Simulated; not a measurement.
# Zr2Co2O8, PBEsol: a self-consistent calculation at fixed positions

Program: an electronic-structure code (development build), plane waves with its own PAW datasets. The cell is a known structure type with other elements put in, then strained and with its atoms displaced. It was generated, and needn't be a real material.

## Input

Lengths are in Å, energies in eV and positions fractional. Keys for the starting density, mixing and convergence are left out.

```yaml
crystal:
  lattice:
    - [-3.193035, 3.29596, 2.815908]
    - [3.143772, -3.306177, 2.772335]
    - [3.05706, 3.170201, -2.82731]
  atoms:
    - { symbol: Zr, position: [0.871856, 0.127053, 0.753314] }
    - { symbol: Zr, position: [0.087604, 0.866931, 0.237707] }
    - { symbol: Co, position: [0.622344, 0.361006, 0.238311] }
    - { symbol: Co, position: [0.371162, 0.599261, 0.74823] }
    - { symbol: O, position: [0.6336, 0.211852, 0.43956] }
    - { symbol: O, position: [0.184884, 0.249613, 0.55392] }
    - { symbol: O, position: [0.281809, 0.221358, 0.073709] }
    - { symbol: O, position: [0.192011, 0.615475, 0.918388] }
    - { symbol: O, position: [0.355632, 0.803311, 0.54379] }
    - { symbol: O, position: [0.781406, 0.336723, 0.043362] }
    - { symbol: O, position: [0.742721, 0.824335, 0.950093] }
    - { symbol: O, position: [0.81757, 0.739758, 0.413199] }
kpoints:
  mp_grid: { grid: [4, 5, 4], shift: [0.0, 0.0, 0.5] }
magnetization:
  spin_polarized: false
scf:
  occupations: { method: methfessel_paxton, width: 0.0153 }
  lower_state_search: "off"
hamiltonian:
  pseudopotentials: { kind: paw }
  xc: pbesol
basis:
  ecutwfc: 420
```

## Result

- Free energy: -22923.1308 eV per cell, -1910.2609 eV per atom (its zero depends on the PAW datasets)
- Energy extrapolated to zero smearing: -22923.1308 eV per cell
- Valence electrons: 106
- k-points at the start of the run: 40
- Spin: not polarised

Electrons near each atom are the smooth valence density's integral over a sphere (radii in Å: Zr 1.40, Co 1.39, O 0.95). The spheres may overlap, only waves up to 11 Å⁻¹ are summed, and the values aren't ionic charges.

| Atom | Electrons |
|---|---|
| Zr 1 | 10.92 |
| Zr 2 | 11.20 |
| Co 3 | 22.49 |
| Co 4 | 21.72 |
| O 5 | 6.00 |
| O 6 | 6.24 |
| O 7 | 6.06 |
| O 8 | 6.10 |
| O 9 | 5.76 |
| O 10 | 6.13 |
| O 11 | 6.03 |
| O 12 | 6.07 |

Long-wave Fourier components of the smooth valence density, as its integral over the cell times exp(-iG·r), in electrons:

| h k l | d, Å | Re | Im |
|---|---|---|---|
| 1 -1 0 | 4.571 | 1.88 | 0.17 |
| 0 0 1 | 4.379 | 1.62 | -0.99 |
| 0 1 -1 | 4.235 | 7.37 | 1.28 |
| 1 0 0 | 4.218 | -8.49 | 1.18 |
| 1 0 -1 | 4.187 | -12.6 | 2.40 |
| 0 1 0 | 4.113 | -10.4 | -3.86 |
| 1 -1 1 | 3.231 | -43.5 | -0.37 |
| 1 -1 -1 | 3.098 | 43.2 | 0.91 |
| 1 1 -1 | 2.794 | -0.19 | 1.91 |
| 2 -1 0 | 2.591 | 20.3 | -2.06 |
| 1 -2 1 | 2.581 | 19.3 | -4.39 |
| 2 -1 -1 | 2.548 | -19.0 | 3.93 |
| 0 1 -2 | 2.526 | 21.1 | 0.37 |
| 1 -2 0 | 2.518 | 17.6 | -4.03 |

This state isn't known to be the ground state.
